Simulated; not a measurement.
# MoCl6K2, HSE06: a self-consistent calculation at fixed positions

Program: an electronic-structure code (development build), plane waves with its own PAW datasets. The cell is strained, with displaced atoms. It was generated, and needn't be a real material.

## Input

Lengths are in Å, energies in eV and positions fractional. Keys for the starting density, mixing and convergence are left out.

```yaml
crystal:
  lattice:
    - [-0.04381, 4.903335, 4.903368]
    - [4.841268, -0.026904, 4.886461]
    - [4.824525, 4.869685, -0.010161]
  atoms:
    - { symbol: Mo, position: [0.993409, 0.986709, 0.995556] }
    - { symbol: Cl, position: [0.772313, 0.248941, 0.227707] }
    - { symbol: Cl, position: [0.244203, 0.76634, 0.236336] }
    - { symbol: Cl, position: [0.249764, 0.740298, 0.775029] }
    - { symbol: Cl, position: [0.759423, 0.260112, 0.752827] }
    - { symbol: Cl, position: [0.244265, 0.237425, 0.758373] }
    - { symbol: Cl, position: [0.763762, 0.779992, 0.22562] }
    - { symbol: K, position: [0.263829, 0.248575, 0.218667] }
    - { symbol: K, position: [0.776483, 0.740652, 0.725566] }
kpoints:
  mp_grid: { grid: [2, 2, 2], shift: [0, 0, 0] }
magnetization:
  spin_polarized: false
scf:
  occupations: { method: gaussian, width: 0.173 }
hamiltonian:
  pseudopotentials: { kind: paw }
  xc: hse06
basis:
  ecutwfc: 420
```

## Result

The hybrid ran on the mesh above. Its free energy and density were then corrected to a 3×3×3 mesh, by adding the change that a PBE run showed between the two meshes.

- Free energy: -14527.8823 eV per cell, -1614.2091 eV per atom (its zero depends on the PAW datasets)
- Valence electrons: 74
- k-points at the start of the run: 8
- Spin: not polarised

Electrons near each atom are the smooth valence density's integral over a sphere (radii in Å: Mo 1.40, Cl 1.28, K 1.40). The spheres may overlap, only waves up to 11 Å⁻¹ are summed, and the values aren't ionic charges.

| Atom | Electrons |
|---|---|
| Mo 1 | 12.81 |
| Cl 2 | 6.27 |
| Cl 3 | 6.27 |
| Cl 4 | 6.32 |
| Cl 5 | 6.29 |
| Cl 6 | 6.26 |
| Cl 7 | 6.40 |
| K 8 | 7.80 |
| K 9 | 7.79 |

Long-wave Fourier components of the smooth valence density, as its integral over the cell times exp(-iG·r), in electrons:

| h k l | d, Å | Re | Im |
|---|---|---|---|
| 1 0 0 | 5.677 | 14.1 | 0.22 |
| 0 1 0 | 5.651 | 12.4 | 0.66 |
| 0 0 1 | 5.625 | 15.2 | 0.47 |
| 1 1 1 | 5.609 | 13.3 | 1.36 |
| 1 1 0 | 4.900 | 8.15 | 2.06 |
| 1 0 1 | 4.900 | 7.78 | -0.75 |
| 0 1 1 | 4.854 | 8.12 | -2.52 |
| 1 -1 0 | 3.470 | 11.4 | -1.68 |
| 2 1 1 | 3.467 | 11.5 | 1.32 |
| 0 1 -1 | 3.462 | 11.4 | 1.10 |
| 1 0 -1 | 3.458 | 11.1 | -2.48 |
| 1 2 1 | 3.439 | 11.4 | 2.95 |
| 1 1 2 | 3.427 | 11.0 | 5.24 |
| 2 0 1 | 2.965 | 5.53 | 0.91 |

This state isn't known to be the ground state.
